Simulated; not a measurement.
# EuBi2Zn2, a composed functional: a self-consistent calculation at fixed positions

Program: an electronic-structure code (development build), plane waves with its own PAW datasets. The cell is a known structure type with other elements put in, at an estimated volume. It was generated, and needn't be a real material.

## Input

Lengths are in Å, energies in eV and positions fractional. Keys for the starting density, mixing and convergence are left out.

```yaml
crystal:
  lattice:
    - [4.756071, 0.0, 0.0]
    - [-2.378035, 4.118881, 0.0]
    - [0.0, 0.0, 7.810996]
  atoms:
    - { symbol: Eu, position: [0.0, 0.0, 0.0] }
    - { symbol: Bi, position: [0.6667, 0.3333, 0.24992] }
    - { symbol: Bi, position: [0.3333, 0.6667, 0.75008] }
    - { symbol: Zn, position: [0.6667, 0.3333, 0.6276] }
    - { symbol: Zn, position: [0.3333, 0.6667, 0.3724] }
kpoints:
  mp_grid: { grid: [3, 3, 1], shift: [0, 0, 0] }
magnetization:
  spin_polarized: false
scf:
  occupations: { method: fermi_dirac }
hamiltonian:
  pseudopotentials: { kind: paw }
  xc:
    exchange: pbe
    correlation: pbe
    exx: [{ coeff: 0.228, omega: 0.576 }, { coeff: 0.038 }]
basis:
  ecutwfc: 420
```

## Result

The hybrid ran on the mesh above. Its free energy and density were then corrected to a 5×5×3 mesh, by adding the change that a PBE run showed between the two meshes.

- Free energy: -40198.0552 eV per cell, -8039.6110 eV per atom (its zero depends on the PAW datasets)
- Valence electrons: 71
- Spin: not polarised

Electrons near each atom are the smooth valence density's integral over a sphere (radii in Å: Eu 1.40, Bi 1.40, Zn 1.40). The spheres may overlap, only waves up to 11 Å⁻¹ are summed, and the values aren't ionic charges.

| Atom | Electrons |
|---|---|
| Eu 1 | 14.56 |
| Bi 2 | 12.96 |
| Bi 3 | 12.96 |
| Zn 4 | 10.94 |
| Zn 5 | 10.94 |

Long-wave Fourier components of the smooth valence density, as its integral over the cell times exp(-iG·r), in electrons:

| h k l | d, Å | Re | Im |
|---|---|---|---|
| 0 0 1 | 7.811 | -0.45 | 0.00 |
| 1 0 0 | 4.119 | -8.19 | 0.00 |
| 0 1 0 | 4.119 | -8.19 | 0.00 |
| 1 -1 0 | 4.119 | -8.21 | 0.00 |
| 0 0 2 | 3.905 | -9.21 | 0.00 |
| 1 0 1 | 3.643 | 22.4 | 0.00 |
| 1 0 -1 | 3.643 | 12.5 | 0.00 |
| 0 1 1 | 3.643 | 12.5 | 0.00 |
| 0 1 -1 | 3.643 | 22.4 | 0.00 |
| 1 -1 1 | 3.643 | 12.5 | 0.00 |
| 1 -1 -1 | 3.643 | 22.5 | 0.00 |
| 1 0 2 | 2.834 | 30.9 | 0.00 |
| 1 0 -2 | 2.834 | 2.61 | 0.00 |
| 0 1 2 | 2.834 | 2.61 | 0.00 |

A later search on this cell and these settings reached a lower state, so the state above isn't the ground state.
